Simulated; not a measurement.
# KF, PBE: a self-consistent calculation at fixed positions

Program: an electronic-structure code (development build), plane waves with its own PAW datasets. The cell is a known structure type with other elements put in, then strained and with its atoms displaced. It was generated, and needn't be a real material.

## Input

Lengths are in Å, energies in eV and positions fractional. Keys for the starting density, mixing and convergence are left out.

```yaml
crystal:
  lattice:
    - [0.003881, 2.576728, 2.63044]
    - [2.638134, 0.046169, 2.588152]
    - [2.687952, 2.584258, -0.003649]
  atoms:
    - { symbol: K, position: [0.97903, 0.993499, 0.026336] }
    - { symbol: F, position: [0.494656, 0.494108, 0.495525] }
kpoints:
  mp_grid: { grid: [6, 6, 6], shift: [0.0, 0.0, 0.0] }
magnetization:
  spin_polarized: false
scf:
  occupations: { method: fermi_dirac }
  lower_state_search: "off"
hamiltonian:
  pseudopotentials: { kind: paw }
  xc: pbe
basis:
  ecutwfc: 420
```

## Result

- Free energy: -2348.7327 eV per cell, -1174.3664 eV per atom (its zero depends on the PAW datasets)
- Energy extrapolated to zero smearing: -2348.7327 eV per cell
- Valence electrons: 16
- k-points at the start of the run: 112
- Spin: not polarised

Electrons near each atom are the smooth valence density's integral over a sphere (radii in Å: K 1.40, F 0.96). The spheres may overlap, only waves up to 11 Å⁻¹ are summed, and the values aren't ionic charges.

| Atom | Electrons |
|---|---|
| K 1 | 7.91 |
| F 2 | 6.71 |

Long-wave Fourier components of the smooth valence density, as its integral over the cell times exp(-iG·r), in electrons:

| h k l | d, Å | Re | Im |
|---|---|---|---|
| 0 0 1 | 3.035 | -0.56 | -1.00 |
| 1 1 1 | 3.031 | -0.46 | -0.52 |
| 1 0 0 | 3.024 | -0.54 | 0.48 |
| 0 1 0 | 2.959 | -0.52 | 0.00 |
| 0 1 1 | 2.660 | 9.67 | -0.22 |
| 1 1 0 | 2.611 | 9.47 | 1.12 |
| 1 0 1 | 2.557 | 9.34 | 0.17 |
| 1 0 -1 | 1.880 | 6.17 | 0.77 |
| 1 1 2 | 1.863 | 6.12 | 0.07 |
| 1 2 1 | 1.847 | 6.06 | 0.61 |
| 2 1 1 | 1.841 | 6.00 | 0.82 |
| 1 -1 0 | 1.825 | 5.96 | 0.21 |
| 0 1 -1 | 1.813 | 5.85 | 0.52 |
| 0 1 2 | 1.610 | -1.27 | -0.77 |

This state isn't known to be the ground state.
